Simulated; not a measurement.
# YbCoIn5, r2SCAN: a self-consistent calculation at fixed positions

Program: an electronic-structure code (development build), plane waves with its own PAW datasets. The cell is a crystal's, with a point defect. It was generated, and needn't be a real material.

## Input

Lengths are in Å, energies in eV and positions fractional. Keys for the starting density, mixing and convergence are left out.

```yaml
crystal:
  lattice:
    - [4.854694, -0.090528, -0.045184]
    - [-0.090528, 4.495025, -0.040688]
    - [-0.073669, -0.066337, 7.467567]
  atoms:
    - { symbol: Yb, position: [0.983052, 0.000665, 0.998631] }
    - { symbol: Co, position: [0.509277, 0.50506, 0.997188] }
    - { symbol: In, position: [0.496841, 0.98955, 0.311306] }
    - { symbol: In, position: [0.985074, 0.497699, 0.300401] }
    - { symbol: In, position: [0.498724, 0.991468, 0.701669] }
    - { symbol: In, position: [0.000214, 0.505397, 0.695339] }
    - { symbol: In, position: [0.988346, 0.002157, 0.491579] }
kpoints:
  mp_grid: { grid: [4, 4, 3], shift: [0.5, 0.0, 0.0] }
magnetization:
  spin_polarized: false
scf:
  occupations: { method: cold, width: 0.0181 }
  lower_state_search: standard
hamiltonian:
  pseudopotentials: { kind: paw }
  xc: r2scan
basis:
  ecutwfc: 500
```

## Result

- Free energy: -46994.1495 eV per cell, -6713.4499 eV per atom (its zero depends on the PAW datasets)
- Energy extrapolated to zero smearing: -46994.1494 eV per cell
- Valence electrons: 106
- k-points at the start of the run: 24
- Spin: not polarised

Electrons near each atom are the smooth valence density's integral over a sphere (radii in Å: Yb 1.40, Co 1.39, In 1.40). The spheres may overlap, only waves up to 11 Å⁻¹ are summed, and the values aren't ionic charges.

| Atom | Electrons |
|---|---|
| Yb 1 | 22.01 |
| Co 2 | 16.06 |
| In 3 | 11.53 |
| In 4 | 11.62 |
| In 5 | 11.51 |
| In 6 | 11.59 |
| In 7 | 11.89 |

Long-wave Fourier components of the smooth valence density, as its integral over the cell times exp(-iG·r), in electrons:

| h k l | d, Å | Re | Im |
|---|---|---|---|
| 0 0 1 | 7.466 | 11.2 | 0.08 |
| 1 0 0 | 4.851 | 15.3 | 4.46 |
| 0 1 0 | 4.492 | 14.8 | 1.63 |
| 1 0 -1 | 4.105 | -5.28 | 2.92 |
| 1 0 1 | 4.032 | -3.75 | 1.12 |
| 0 1 -1 | 3.881 | -4.50 | 0.30 |
| 0 1 1 | 3.818 | -5.15 | -0.16 |
| 0 0 2 | 3.733 | 13.3 | 2.50 |
| 1 -1 0 | 3.362 | 5.72 | 2.13 |
| 1 1 0 | 3.234 | 5.88 | -0.72 |
| 1 -1 1 | 3.066 | 31.4 | 0.67 |
| 1 -1 -1 | 3.065 | 32.1 | 1.06 |
| 1 1 -1 | 2.996 | 32.4 | 0.84 |
| 1 0 -2 | 2.987 | 11.4 | 3.30 |

This state isn't known to be the ground state.
